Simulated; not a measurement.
# Au2Si2Y, a composed functional: a self-consistent calculation at fixed positions

Program: an electronic-structure code (development build), plane waves with its own PAW datasets. The cell is a known structure type with other elements put in, at an estimated volume. It was generated, and needn't be a real material.

## Input

Lengths are in Å, energies in eV and positions fractional. Keys for the starting density, mixing and convergence are left out.

```yaml
crystal:
  lattice:
    - [0.0, 4.256943, 0.0]
    - [4.256943, 0.0, 0.0]
    - [2.128472, 2.128472, -4.982742]
  atoms:
    - { symbol: Au, position: [0.75, 0.25, 0.5] }
    - { symbol: Au, position: [0.25, 0.75, 0.5] }
    - { symbol: Si, position: [0.375, 0.375, 0.25] }
    - { symbol: Si, position: [0.625, 0.625, 0.75] }
    - { symbol: "Y", position: [0.0, 0.0, 0.0] }
kpoints:
  mp_grid: { grid: [5, 5, 4], shift: [0.5, 0.5, 0.5] }
magnetization:
  spin_polarized: false
scf:
  occupations: { method: methfessel_paxton, width: 0.1615 }
  lower_state_search: "off"
hamiltonian:
  pseudopotentials: { kind: paw }
  xc:
    exchange: { pbe: { weight: 1.0, kappa: 0.805, mu: 0.2192 } }
    correlation: pbesol
basis:
  ecutwfc: 420
```

## Result

- Free energy: -31463.3288 eV per cell, -6292.6658 eV per atom (its zero depends on the PAW datasets)
- Energy extrapolated to zero smearing: -31463.3274 eV per cell
- Valence electrons: 57
- k-points at the start of the run: 30
- Spin: not polarised

Electrons near each atom are the smooth valence density's integral over a sphere (radii in Å: Au 1.40, Si 1.40, Y 1.40). The spheres may overlap, only waves up to 11 Å⁻¹ are summed, and the values aren't ionic charges.

| Atom | Electrons |
|---|---|
| Au 1 | 18.19 |
| Au 2 | 18.19 |
| Si 3 | 3.71 |
| Si 4 | 3.71 |
| Y 5 | 8.82 |

Long-wave Fourier components of the smooth valence density, as its integral over the cell times exp(-iG·r), in electrons:

| h k l | d, Å | Re | Im |
|---|---|---|---|
| 0 0 1 | 4.983 | -23.4 | 0.00 |
| 0 1 0 | 3.915 | 4.06 | 0.00 |
| 0 1 1 | 3.915 | 4.06 | 0.00 |
| 1 0 0 | 3.915 | 4.06 | 0.00 |
| 1 0 1 | 3.915 | 4.06 | 0.00 |
| 1 -1 0 | 3.010 | -16.1 | 0.00 |
| 1 1 1 | 3.010 | -16.2 | 0.00 |
| 0 1 -1 | 2.619 | 5.29 | 0.00 |
| 1 0 -1 | 2.619 | 5.29 | 0.00 |
| 0 1 2 | 2.619 | 5.29 | 0.00 |
| 1 0 2 | 2.619 | 5.29 | 0.00 |
| 1 -1 1 | 2.576 | 24.4 | 0.00 |
| 1 -1 -1 | 2.576 | 24.4 | 0.00 |
| 1 1 0 | 2.576 | 24.4 | 0.00 |

This state isn't known to be the ground state.
